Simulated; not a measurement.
# Ni2S2, PBE0: a self-consistent calculation at fixed positions

Program: an electronic-structure code (development build), plane waves with its own PAW datasets. The cell is a known structure type with other elements put in, at an estimated volume. It was generated, and needn't be a real material.

## Input

Lengths are in Å, energies in eV and positions fractional. Keys for the starting density, mixing and convergence are left out.

```yaml
crystal:
  lattice:
    - [1.834095, 3.176745, 0.0]
    - [-1.834095, 3.176745, 0.0]
    - [0.0, 0.0, 5.98738]
  atoms:
    - { symbol: Ni, position: [0.33333, 0.33334, 0.0], spin: 2.0 }
    - { symbol: Ni, position: [0.66666, 0.66667, 0.5], spin: -2.0 }
    - { symbol: S, position: [0.33333, 0.33334, 0.385] }
    - { symbol: S, position: [0.66666, 0.66667, 0.885] }
kpoints:
  mp_grid: { grid: [6, 6, 3], shift: [0, 0, 0] }
magnetization:
  spin_polarized: true
scf:
  occupations: { method: gaussian, width: 0.0966 }
hamiltonian:
  pseudopotentials: { kind: paw }
  xc: pbe0
basis:
  ecutwfc: 420
```

## Result

- Free energy: -13483.1322 eV per cell, -3370.7830 eV per atom (its zero depends on the PAW datasets)
- Energy extrapolated to zero smearing: -13483.1322 eV per cell
- Valence electrons: 48
- k-points at the start of the run: 17
- Spin: collinear
- Total spin moment of the cell: about 0.0 μB

Electrons near each atom are the smooth valence density's integral over a sphere (radii in Å: Ni 1.38, S 1.32). The spheres may overlap, only waves up to 11 Å⁻¹ are summed, and the values aren't ionic charges. The spin moments are the program's own, from other spheres that don't overlap.

| Atom | Electrons | Spin moment, μB |
|---|---|---|
| Ni 1 | 17.64 | 1.57 |
| Ni 2 | 17.64 | -1.57 |
| S 3 | 5.65 | -0.05 |
| S 4 | 5.65 | 0.05 |

Long-wave Fourier components of the smooth valence density, as the integral over the cell of the density times exp(-iG·r), in electrons:

| h k l | d, Å | Re | Im |
|---|---|---|---|
| 0 1 0 | 3.177 | -16.7 | -0.05 |
| 1 0 0 | 3.177 | -16.7 | 0.03 |
| 1 1 0 | 3.177 | -16.7 | -0.03 |
| 0 0 2 | 2.994 | 27.6 | 5.26 |
| 0 1 1 | 2.806 | -2.69 | -19.5 |
| 0 1 -1 | 2.806 | 2.76 | -19.5 |
| 1 0 1 | 2.806 | -2.75 | -19.5 |
| 1 0 -1 | 2.806 | 2.71 | -19.5 |
| 1 1 1 | 2.806 | 2.71 | 19.5 |
| 1 1 -1 | 2.806 | -2.75 | 19.5 |
| 0 1 2 | 2.179 | -11.4 | -1.20 |
| 0 1 -2 | 2.179 | -11.3 | 1.07 |
| 1 0 2 | 2.179 | -11.3 | -1.11 |
| 1 0 -2 | 2.179 | -11.4 | 1.17 |

This state isn't known to be the ground state.
